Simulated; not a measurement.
# Li2AgGa, PBE: a self-consistent calculation at fixed positions

Program: an electronic-structure code (development build), plane waves with its own PAW datasets. The cell is a known structure type with other elements put in, at an estimated volume. It was generated, and needn't be a real material.

## Input

Lengths are in Å, energies in eV and positions fractional. Keys for the starting density, mixing and convergence are left out.

```yaml
crystal:
  lattice:
    - [0.0, 3.185612, 3.185612]
    - [3.185612, 0.0, 3.185612]
    - [3.185612, 3.185612, 0.0]
  atoms:
    - { symbol: Li, position: [0.5, 0.5, 0.5] }
    - { symbol: Ag, position: [0.75, 0.75, 0.75] }
    - { symbol: Ga, position: [0.0, 0.0, 0.0] }
    - { symbol: Li, position: [0.25, 0.25, 0.25] }
kpoints:
  mp_grid: { grid: [5, 5, 5], shift: [0.0, 0.0, 0.0] }
magnetization:
  spin_polarized: false
scf:
  occupations: { method: fermi_dirac }
  lower_state_search: "off"
hamiltonian:
  pseudopotentials: { kind: paw }
  xc: pbe
basis:
  ecutwfc: 420
```

## Result

- Free energy: -11784.1607 eV per cell, -2946.0402 eV per atom (its zero depends on the PAW datasets)
- Energy extrapolated to zero smearing: -11784.1333 eV per cell
- Valence electrons: 38
- k-points at the start of the run: 10
- Spin: not polarised

Electrons near each atom are the smooth valence density's integral over a sphere (radii in Å: Li 1.40, Ag 1.40, Ga 1.40). The spheres may overlap, only waves up to 11 Å⁻¹ are summed, and the values aren't ionic charges.

| Atom | Electrons |
|---|---|
| Li 1 | 2.76 |
| Ag 2 | 18.10 |
| Ga 3 | 11.94 |
| Li 4 | 2.72 |

Long-wave Fourier components of the smooth valence density, as its integral over the cell times exp(-iG·r), in electrons:

| h k l | d, Å | Re | Im |
|---|---|---|---|
| 0 1 0 | 3.678 | 7.96 | 12.3 |
| 1 0 0 | 3.678 | 7.96 | 12.3 |
| 0 0 1 | 3.678 | 7.96 | 12.3 |
| 1 1 1 | 3.678 | 7.96 | -12.3 |
| 0 1 1 | 3.186 | -3.78 | 0.00 |
| 1 0 1 | 3.186 | -3.78 | 0.00 |
| 1 1 0 | 3.186 | -3.78 | 0.00 |
| 1 -1 0 | 2.253 | 20.3 | 0.00 |
| 0 1 -1 | 2.253 | 20.3 | 0.00 |
| 1 0 -1 | 2.253 | 20.3 | 0.00 |
| 1 1 2 | 2.253 | 20.3 | 0.00 |
| 1 2 1 | 2.253 | 20.3 | 0.00 |
| 2 1 1 | 2.253 | 20.3 | 0.00 |
| 0 2 1 | 1.921 | 5.24 | -6.39 |

This state isn't known to be the ground state.
